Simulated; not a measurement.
# Cl12Ir4, r2SCAN: a self-consistent calculation at fixed positions

Program: an electronic-structure code (development build), plane waves with its own PAW datasets. The cell is strained, with displaced atoms. It was generated, and needn't be a real material.

## Input

Lengths are in Å, energies in eV and positions fractional. Keys for the starting density, mixing and convergence are left out.

```yaml
crystal:
  lattice:
    - [-3.500632, 4.91601, -0.003496]
    - [3.51879, 0.005445, 10.442384]
    - [3.4967, 4.913224, 0.009939]
  atoms:
    - { symbol: Cl, position: [0.263719, 0.074726, 0.47345] }
    - { symbol: Cl, position: [0.737003, 0.099986, 0.011819] }
    - { symbol: Cl, position: [0.957802, 0.424792, 0.811741] }
    - { symbol: Cl, position: [0.471544, 0.429807, 0.214134] }
    - { symbol: Cl, position: [0.75699, 0.937681, 0.560825] }
    - { symbol: Cl, position: [0.235935, 0.93611, 0.044072] }
    - { symbol: Cl, position: [0.050876, 0.597363, 0.186965] }
    - { symbol: Cl, position: [0.476871, 0.556446, 0.73812] }
    - { symbol: Ir, position: [0.007163, 0.080003, 0.200313] }
    - { symbol: Ir, position: [0.13446, 0.40506, 0.052725] }
    - { symbol: Ir, position: [0.970648, 0.919691, 0.769048] }
    - { symbol: Ir, position: [0.7504, 0.574205, 0.929477] }
    - { symbol: Cl, position: [0.333238, 0.272445, 0.913741] }
    - { symbol: Cl, position: [0.893338, 0.244466, 0.340429] }
    - { symbol: Cl, position: [0.688305, 0.735158, 0.06588] }
    - { symbol: Cl, position: [0.105038, 0.746562, 0.68278] }
kpoints:
  mp_grid: { grid: [4, 2, 4], shift: [0.0, 0.0, 0.0] }
magnetization:
  spin_polarized: false
scf:
  occupations: { method: fermi_dirac, width: 0.0156 }
  lower_state_search: "off"
hamiltonian:
  pseudopotentials: { kind: paw }
  xc: r2scan
basis:
  ecutwfc: 500
```

## Result

- Free energy: -60802.0423 eV per cell, -3800.1276 eV per atom (its zero depends on the PAW datasets)
- Energy extrapolated to zero smearing: -60802.0423 eV per cell
- Valence electrons: 152
- k-points at the start of the run: 20
- Spin: not polarised

Electrons near each atom are the smooth valence density's integral over a sphere (radii in Å: Cl 1.28, Ir 1.40). The spheres may overlap, only waves up to 11 Å⁻¹ are summed, and the values aren't ionic charges.

| Atom | Electrons |
|---|---|
| Cl 1 | 6.33 |
| Cl 2 | 6.24 |
| Cl 3 | 6.61 |
| Cl 4 | 6.51 |
| Cl 5 | 6.59 |
| Cl 6 | 6.21 |
| Cl 7 | 6.18 |
| Cl 8 | 6.33 |
| Ir 9 | 16.07 |
| Ir 10 | 16.64 |
| Ir 11 | 16.25 |
| Ir 12 | 16.45 |
| Cl 13 | 6.40 |
| Cl 14 | 6.56 |
| Cl 15 | 6.51 |
| Cl 16 | 6.32 |

Long-wave Fourier components of the smooth valence density, as the integral over the cell of the density times exp(-iG·r), in electrons:

| h k l | d, Å | Re | Im |
|---|---|---|---|
| 0 1 0 | 10.436 | -0.97 | -3.24 |
| 1 -1 0 | 5.504 | 32.9 | 2.38 |
| 0 1 1 | 5.503 | -46.1 | -5.94 |
| 1 0 0 | 5.498 | 40.9 | 3.75 |
| 0 0 1 | 5.492 | 42.4 | 2.26 |
| 0 2 0 | 5.218 | 32.0 | -0.27 |
| 1 0 1 | 4.915 | 0.60 | 0.30 |
| 1 1 1 | 4.449 | -26.5 | -6.86 |
| 1 -1 1 | 4.444 | 26.0 | 6.18 |
| 0 2 1 | 4.417 | -5.16 | 3.48 |
| 1 -2 0 | 4.415 | -6.67 | -4.62 |
| 1 1 0 | 4.405 | 3.47 | -3.09 |
| 0 1 -1 | 4.400 | 0.01 | -0.17 |
| 1 2 1 | 3.580 | -2.60 | 2.41 |

This state isn't known to be the ground state.
